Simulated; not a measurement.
# Fe2O2Br2, a composed functional: a self-consistent calculation at fixed positions

Program: an electronic-structure code (development build), plane waves with its own PAW datasets. The cell is a known structure type with other elements put in, at an estimated volume. It was generated, and needn't be a real material.

## Input

Lengths are in Å, energies in eV and positions fractional. Keys for the starting density, mixing and convergence are left out.

```yaml
crystal:
  lattice:
    - [3.909774, 0.0, 0.0]
    - [0.0, 3.440601, 0.0]
    - [0.0, 0.0, 7.975938]
  atoms:
    - { symbol: Fe, position: [0.0, 0.5, 0.097] }
    - { symbol: Fe, position: [0.5, 0.0, 0.903] }
    - { symbol: O, position: [0.0, 0.0, 0.917] }
    - { symbol: O, position: [0.5, 0.5, 0.083] }
    - { symbol: Br, position: [0.0, 0.0, 0.305] }
    - { symbol: Br, position: [0.5, 0.5, 0.695] }
kpoints:
  mp_grid: { grid: [3, 3, 1], shift: [0, 0, 0] }
magnetization:
  spin_polarized: false
scf:
  occupations: { method: fermi_dirac, width: 0.0147 }
hamiltonian:
  pseudopotentials: { kind: paw }
  xc:
    exchange: hjs_pbesol
    correlation: pbesol
    exx: { coeff: 0.156, omega: 0.29 }
basis:
  ecutwfc: 420
```

## Result

The hybrid ran on the mesh above. Its free energy and density were then corrected to a 5×5×3 mesh, by adding the change that a PBEsol run showed between the two meshes.

- Free energy: -15519.4272 eV per cell, -2586.5712 eV per atom (its zero depends on the PAW datasets)
- Valence electrons: 58
- k-points at the start of the run: 4
- Spin: not polarised

Electrons near each atom are the smooth valence density's integral over a sphere (radii in Å: Fe 1.40, O 0.95, Br 1.40). The spheres may overlap, only waves up to 11 Å⁻¹ are summed, and the values aren't ionic charges.

| Atom | Electrons |
|---|---|
| Fe 1 | 15.85 |
| Fe 2 | 15.85 |
| O 3 | 5.57 |
| O 4 | 5.57 |
| Br 5 | 6.10 |
| Br 6 | 6.10 |

Long-wave Fourier components of the smooth valence density, as its integral over the cell times exp(-iG·r), in electrons:

| h k l | d, Å | Re | Im |
|---|---|---|---|
| 0 0 1 | 7.976 | 30.5 | 0.00 |
| 0 0 2 | 3.988 | 7.32 | 0.00 |
| 1 0 1 | 3.511 | 0.00 | -15.9 |
| 1 0 -1 | 3.511 | 0.00 | 15.9 |
| 0 1 1 | 3.159 | 0.00 | 12.0 |
| 0 1 -1 | 3.159 | 0.00 | -12.0 |
| 1 0 2 | 2.792 | 0.00 | -10.2 |
| 1 0 -2 | 2.792 | 0.00 | 10.2 |
| 0 0 3 | 2.659 | -1.71 | 0.00 |
| 0 1 2 | 2.605 | 0.00 | 29.0 |
| 0 1 -2 | 2.605 | 0.00 | -29.0 |
| 1 1 0 | 2.583 | -8.72 | 0.00 |
| 1 -1 0 | 2.583 | -8.72 | 0.00 |
| 1 1 1 | 2.457 | -11.0 | 0.00 |

A later search on this cell and these settings reached a state 16 meV per atom lower, so the state above isn't the ground state.
